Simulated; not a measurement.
# Cs4Ga4H8, a composed functional: a self-consistent calculation at fixed positions

Program: an electronic-structure code (development build), plane waves with its own PAW datasets. The cell is a known structure type with other elements put in, at an estimated volume. It was generated, and needn't be a real material.

## Input

Lengths are in Å, energies in eV and positions fractional. Keys for the starting density, mixing and convergence are left out.

```yaml
crystal:
  lattice:
    - [7.657448, 0.0, 0.0]
    - [0.0, 4.606427, 0.0]
    - [0.0, 0.0, 9.80769]
  atoms:
    - { symbol: Cs, position: [0.3828, 0.25, 0.1734] }
    - { symbol: Cs, position: [0.1172, 0.75, 0.6734] }
    - { symbol: Cs, position: [0.8828, 0.25, 0.3266] }
    - { symbol: Cs, position: [0.6172, 0.75, 0.8266] }
    - { symbol: Ga, position: [0.4365, 0.25, 0.5351] }
    - { symbol: Ga, position: [0.0635, 0.75, 0.0351] }
    - { symbol: Ga, position: [0.9365, 0.25, 0.9649] }
    - { symbol: Ga, position: [0.5635, 0.75, 0.4649] }
    - { symbol: H, position: [0.2229, 0.25, 0.4822] }
    - { symbol: H, position: [0.2771, 0.75, 0.9822] }
    - { symbol: H, position: [0.7229, 0.25, 0.0178] }
    - { symbol: H, position: [0.7771, 0.75, 0.5178] }
    - { symbol: H, position: [0.1044, 0.75, 0.2056] }
    - { symbol: H, position: [0.3956, 0.25, 0.7056] }
    - { symbol: H, position: [0.6044, 0.75, 0.2944] }
    - { symbol: H, position: [0.8956, 0.25, 0.7944] }
kpoints:
  mp_grid: { grid: [3, 4, 2], shift: [0.5, 0.0, 0.5] }
magnetization:
  spin_polarized: false
scf:
  occupations: { method: fermi_dirac }
  lower_state_search: "off"
hamiltonian:
  pseudopotentials: { kind: paw }
  xc:
    exchange: { pbe: { weight: 1.0, kappa: 0.507, mu: 0.1135 } }
    correlation: pbe
basis:
  ecutwfc: 420
```

## Result

- Free energy: -37297.2263 eV per cell, -2331.0766 eV per atom (its zero depends on the PAW datasets)
- Energy extrapolated to zero smearing: -37297.2259 eV per cell
- Valence electrons: 96
- k-points at the start of the run: 6
- Spin: not polarised

Electrons near each atom are the smooth valence density's integral over a sphere (radii in Å: Cs 1.40, Ga 1.40, H 0.66). The spheres may overlap, only waves up to 11 Å⁻¹ are summed, and the values aren't ionic charges.

| Atom | Electrons |
|---|---|
| Cs 1 | 6.69 |
| Cs 2 | 6.69 |
| Cs 3 | 6.69 |
| Cs 4 | 6.69 |
| Ga 5 | 12.18 |
| Ga 6 | 12.18 |
| Ga 7 | 12.18 |
| Ga 8 | 12.18 |
| H 9 | 0.63 |
| H 10 | 0.63 |
| H 11 | 0.63 |
| H 12 | 0.63 |
| H 13 | 0.63 |
| H 14 | 0.63 |
| H 15 | 0.63 |
| H 16 | 0.63 |

Long-wave Fourier components of the smooth valence density, as its integral over the cell times exp(-iG·r), in electrons:

| h k l | d, Å | Re | Im |
|---|---|---|---|
| 1 0 1 | 6.036 | 33.5 | 0.00 |
| 1 0 -1 | 6.036 | 33.5 | 0.00 |
| 0 0 2 | 4.904 | 27.9 | 0.00 |
| 0 1 1 | 4.169 | -5.19 | 0.00 |
| 0 1 -1 | 4.169 | 5.19 | 0.00 |
| 1 0 2 | 4.130 | -18.1 | 0.00 |
| 1 0 -2 | 4.130 | 18.1 | 0.00 |
| 2 0 0 | 3.829 | 27.9 | 0.00 |
| 1 1 1 | 3.662 | 13.8 | 0.00 |
| 1 1 -1 | 3.662 | 13.8 | 0.00 |
| 1 -1 1 | 3.662 | -13.8 | 0.00 |
| 1 -1 -1 | 3.662 | -13.8 | 0.00 |
| 2 0 1 | 3.567 | 4.84 | 0.00 |
| 2 0 -1 | 3.567 | -4.84 | 0.00 |

This state isn't known to be the ground state.
